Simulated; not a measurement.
# Ni3Al2Pb2, LDA: a self-consistent calculation at fixed positions

Program: an electronic-structure code (development build), plane waves with its own PAW datasets. The cell is a known structure type with other elements put in, then strained and with its atoms displaced. It was generated, and needn't be a real material.

## Input

Lengths are in Å, energies in eV and positions fractional. Keys for the starting density, mixing and convergence are left out.

```yaml
crystal:
  lattice:
    - [2.63361, 4.562329, -9.8e-05]
    - [-2.634371, 4.562768, 0.000412]
    - [-0.000179, -3.041545, 4.466105]
  atoms:
    - { symbol: Ni, position: [0.983944, 0.011763, 0.500892] }
    - { symbol: Ni, position: [0.498121, 0.036859, 0.498667] }
    - { symbol: Ni, position: [0.978552, 0.497052, 0.472104] }
    - { symbol: Al, position: [0.265333, 0.296392, 0.84687] }
    - { symbol: Al, position: [0.762513, 0.675172, 0.145076] }
    - { symbol: Pb, position: [0.473988, 0.509247, 0.502127] }
    - { symbol: Pb, position: [0.004011, 0.007222, 0.006679] }
kpoints:
  mp_grid: { grid: [4, 4, 4], shift: [0.0, 0.0, 0.5] }
magnetization:
  spin_polarized: false
scf:
  occupations: { method: fermi_dirac, width: 0.1166 }
hamiltonian:
  pseudopotentials: { kind: paw }
  xc: lda
basis:
  ecutwfc: 420
```

## Result

- Free energy: -41548.9774 eV per cell, -5935.5682 eV per atom (its zero depends on the PAW datasets)
- Energy extrapolated to zero smearing: -41548.8786 eV per cell
- Valence electrons: 88
- k-points at the start of the run: 32
- Spin: not polarised

Electrons near each atom are the smooth valence density's integral over a sphere (radii in Å: Ni 1.38, Al 1.40, Pb 1.40). The spheres may overlap, only waves up to 11 Å⁻¹ are summed, and the values aren't ionic charges.

| Atom | Electrons |
|---|---|
| Ni 1 | 18.16 |
| Ni 2 | 18.09 |
| Ni 3 | 18.27 |
| Al 4 | 2.53 |
| Al 5 | 2.86 |
| Pb 6 | 12.37 |
| Pb 7 | 12.26 |

Long-wave Fourier components of the smooth valence density, as its integral over the cell times exp(-iG·r), in electrons:

| h k l | d, Å | Re | Im |
|---|---|---|---|
| 0 0 1 | 4.466 | -45.4 | -3.06 |
| 0 1 0 | 4.319 | 14.2 | -4.99 |
| 1 1 -1 | 4.319 | 14.7 | -5.87 |
| 1 0 0 | 4.318 | 15.5 | 1.61 |
| 1 1 0 | 3.771 | 1.85 | 1.69 |
| 1 0 -1 | 3.771 | 1.58 | 1.05 |
| 0 1 -1 | 3.771 | 1.59 | 1.64 |
| 0 1 1 | 2.700 | 0.88 | 5.43 |
| 1 1 -2 | 2.700 | 1.40 | 7.05 |
| 1 0 1 | 2.700 | 1.53 | -4.42 |
| 1 2 -1 | 2.634 | -0.74 | -5.14 |
| 1 -1 0 | 2.634 | 0.71 | -0.91 |
| 2 1 -1 | 2.634 | 0.73 | 3.85 |
| 1 1 1 | 2.311 | 10.9 | -0.03 |

This state isn't known to be the ground state.
